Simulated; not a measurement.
# Mg4Cl2Zn2Bi2, PBE with spin-orbit coupling: a self-consistent calculation at fixed positions

Program: an electronic-structure code (development build), plane waves with its own PAW datasets. The cell is a known structure type with other elements put in, at an estimated volume. It was generated, and needn't be a real material.

## Input

Lengths are in Å, energies in eV and positions fractional. Keys for the starting density, mixing and convergence are left out.

```yaml
crystal:
  lattice:
    - [7.702495, 0.0, 0.0]
    - [0.0, 4.202275, 0.0]
    - [-1.229366, 0.0, 6.026884]
  atoms:
    - { symbol: Mg, position: [0.864, 0.25, 0.513] }
    - { symbol: Mg, position: [0.136, 0.75, 0.487] }
    - { symbol: Mg, position: [0.4, 0.25, 0.555] }
    - { symbol: Mg, position: [0.6, 0.75, 0.445] }
    - { symbol: Cl, position: [0.8182, 0.75, 0.036] }
    - { symbol: Cl, position: [0.1818, 0.25, 0.964] }
    - { symbol: Zn, position: [0.9092, 0.75, 0.6637] }
    - { symbol: Zn, position: [0.0908, 0.25, 0.3363] }
    - { symbol: Bi, position: [0.5954, 0.25, 0.3101] }
    - { symbol: Bi, position: [0.4046, 0.75, 0.6899] }
kpoints:
  mp_grid: { grid: [3, 4, 3], shift: [0.5, 0.5, 0.0] }
magnetization:
  noncollinear: true
  spin_orbit: true
scf:
  occupations: { method: fermi_dirac }
hamiltonian:
  pseudopotentials: { kind: paw_fr }
  xc: pbe
basis:
  ecutwfc: 420
```

## Result

- Free energy: -41355.1425 eV per cell, -4135.5143 eV per atom (its zero depends on the PAW datasets)
- Energy extrapolated to zero smearing: -41355.0941 eV per cell
- Valence electrons: 108
- k-points at the start of the run: 10
- Spin: spinor wavefunctions, with every site's spin moment under 0.01 μB

Electrons near each atom are the smooth valence density's integral over a sphere (radii in Å: Mg 1.40, Cl 1.28, Zn 1.40, Bi 1.40). The spheres may overlap, only waves up to 11 Å⁻¹ are summed, and the values aren't ionic charges.

| Atom | Electrons |
|---|---|
| Mg 1 | 9.94 |
| Mg 2 | 9.94 |
| Mg 3 | 10.25 |
| Mg 4 | 10.25 |
| Cl 5 | 6.16 |
| Cl 6 | 6.16 |
| Zn 7 | 11.49 |
| Zn 8 | 11.49 |
| Bi 9 | 13.62 |
| Bi 10 | 13.62 |

Long-wave Fourier components of the smooth valence density, as its integral over the cell times exp(-iG·r), in electrons:

| h k l | d, Å | Re | Im |
|---|---|---|---|
| 1 0 0 | 7.547 | -0.86 | 0.00 |
| 0 0 1 | 6.027 | -43.4 | 0.00 |
| 1 0 -1 | 5.249 | -2.98 | 0.00 |
| 1 0 1 | 4.308 | 10.5 | 0.00 |
| 2 0 0 | 3.773 | 11.6 | 0.00 |
| 1 1 0 | 3.671 | -4.65 | 0.00 |
| 1 -1 0 | 3.671 | 4.65 | 0.00 |
| 2 0 -1 | 3.531 | 20.6 | 0.00 |
| 0 1 1 | 3.447 | -24.3 | 0.00 |
| 0 1 -1 | 3.447 | 24.3 | 0.00 |
| 1 1 -1 | 3.280 | -6.83 | 0.00 |
| 1 -1 -1 | 3.280 | 6.83 | 0.00 |
| 1 0 -2 | 3.014 | 5.20 | 0.00 |
| 0 0 2 | 3.013 | 12.7 | 0.00 |

This state isn't known to be the ground state.
